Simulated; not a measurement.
# PdGe2, HSE06: a self-consistent calculation at fixed positions

Program: an electronic-structure code (development build), plane waves with its own PAW datasets. The cell is a known structure type with other elements put in, at an estimated volume. It was generated, and needn't be a real material.

## Input

Lengths are in Å, energies in eV and positions fractional. Keys for the starting density, mixing and convergence are left out.

```yaml
crystal:
  lattice:
    - [3.6596017, 0.0, 0.0]
    - [-1.82980085, 3.16931245, 0.0]
    - [0.0, 0.0, 3.88193555]
  atoms:
    - { symbol: Pd, position: [0.0, 0.0, 0.0] }
    - { symbol: Ge, position: [0.3333, 0.6667, 0.5] }
    - { symbol: Ge, position: [0.6666, 0.3333, 0.5] }
kpoints:
  mp_grid: { grid: [4, 4, 3], shift: [0, 0, 0] }
magnetization:
  spin_polarized: false
scf:
  occupations: { method: fermi_dirac }
hamiltonian:
  pseudopotentials: { kind: paw }
  xc: hse06
basis:
  ecutwfc: 420
```

## Result

The hybrid ran on the mesh above. Its free energy and density were then corrected to a 6×6×5 mesh, by adding the change that a PBE run showed between the two meshes.

- Free energy: -15564.3130 eV per cell, -5188.1043 eV per atom (its zero depends on the PAW datasets)
- Valence electrons: 46
- k-points at the start of the run: 14
- Spin: not polarised

Electrons near each atom are the smooth valence density's integral over a sphere (radii in Å: Pd 1.40, Ge 1.40). The spheres may overlap, only waves up to 11 Å⁻¹ are summed, and the values aren't ionic charges.

| Atom | Electrons |
|---|---|
| Pd 1 | 17.27 |
| Ge 2 | 13.94 |
| Ge 3 | 13.94 |

Long-wave Fourier components of the smooth valence density, as its integral over the cell times exp(-iG·r), in electrons:

| h k l | d, Å | Re | Im |
|---|---|---|---|
| 0 0 1 | 3.882 | -8.13 | 0.00 |
| 0 1 0 | 3.169 | 2.24 | 0.00 |
| 1 0 0 | 3.169 | 2.24 | 0.00 |
| 1 -1 0 | 3.169 | 2.24 | 0.00 |
| 0 1 1 | 2.455 | 18.3 | 0.00 |
| 0 1 -1 | 2.455 | 18.3 | 0.00 |
| 1 0 1 | 2.455 | 18.3 | 0.00 |
| 1 0 -1 | 2.455 | 18.3 | 0.00 |
| 1 -1 1 | 2.455 | 18.3 | 0.00 |
| 1 -1 -1 | 2.455 | 18.3 | 0.00 |
| 0 0 2 | 1.941 | 21.6 | 0.00 |
| 1 1 0 | 1.830 | 19.8 | 0.00 |
| 1 -2 0 | 1.830 | 19.8 | 0.00 |
| 2 -1 0 | 1.830 | 19.8 | 0.01 |

This state isn't known to be the ground state.
